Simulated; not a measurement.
# C4B2N2, PBE: a self-consistent calculation at fixed positions

Program: an electronic-structure code (development build), plane waves with its own PAW datasets. The cell is strained, with displaced atoms. It was generated, and needn't be a real material.

## Input

Lengths are in Å, energies in eV and positions fractional. Keys for the starting density, mixing and convergence are left out.

```yaml
crystal:
  lattice:
    - [3.466528, 0.104418, 0.050042]
    - [0.10574, 3.529295, -0.024751]
    - [0.050031, -0.024436, 3.464559]
  atoms:
    - { symbol: C, position: [0.541054, 0.281213, 0.268571] }
    - { symbol: C, position: [0.496047, 0.754662, 0.744259] }
    - { symbol: B, position: [0.99765, 0.732578, 0.251703] }
    - { symbol: B, position: [0.949841, 0.233185, 0.771538] }
    - { symbol: "N", position: [0.274734, 0.003748, 0.000106] }
    - { symbol: "N", position: [0.754869, 0.971272, 0.489717] }
    - { symbol: C, position: [0.713148, 0.492499, 0.973356] }
    - { symbol: C, position: [0.293033, 0.516664, 0.46973] }
kpoints:
  mp_grid: { grid: [5, 5, 5], shift: [0.0, 0.5, 0.5] }
magnetization:
  spin_polarized: false
scf:
  occupations: { method: fermi_dirac }
  lower_state_search: "off"
hamiltonian:
  pseudopotentials: { kind: paw }
  xc: pbe
basis:
  ecutwfc: 420
```

## Result

- Free energy: -2079.6233 eV per cell, -259.9529 eV per atom (its zero depends on the PAW datasets)
- Energy extrapolated to zero smearing: -2079.6215 eV per cell
- Valence electrons: 32
- k-points at the start of the run: 63
- Spin: not polarised

Electrons near each atom are the smooth valence density's integral over a sphere (radii in Å: C 1.06, B 1.15, N 1.02). The spheres may overlap, only waves up to 11 Å⁻¹ are summed, and the values aren't ionic charges.

| Atom | Electrons |
|---|---|
| C 1 | 5.02 |
| C 2 | 5.17 |
| B 3 | 4.71 |
| B 4 | 4.48 |
| N 5 | 5.50 |
| N 6 | 5.73 |
| C 7 | 5.27 |
| C 8 | 5.09 |

Long-wave Fourier components of the smooth valence density, as the integral over the cell of the density times exp(-iG·r), in electrons:

| h k l | d, Å | Re | Im |
|---|---|---|---|
| 0 1 0 | 3.524 | 1.20 | 0.78 |
| 0 0 1 | 3.463 | -0.14 | -0.30 |
| 1 0 0 | 3.461 | -3.47 | 1.09 |
| 1 1 0 | 2.547 | 1.45 | -0.18 |
| 0 1 -1 | 2.489 | 1.33 | -1.37 |
| 1 0 1 | 2.485 | -0.43 | -1.81 |
| 0 1 1 | 2.451 | -1.22 | -0.46 |
| 1 0 -1 | 2.413 | 0.27 | -1.57 |
| 1 -1 0 | 2.398 | 0.35 | -0.09 |
| 1 1 1 | 2.062 | 4.22 | -7.72 |
| 1 1 -1 | 2.042 | -4.57 | -7.08 |
| 1 -1 1 | 2.001 | -3.80 | -6.90 |
| 1 -1 -1 | 1.944 | 2.06 | -6.34 |
| 0 2 0 | 1.762 | 2.77 | 0.75 |

This state isn't known to be the ground state.
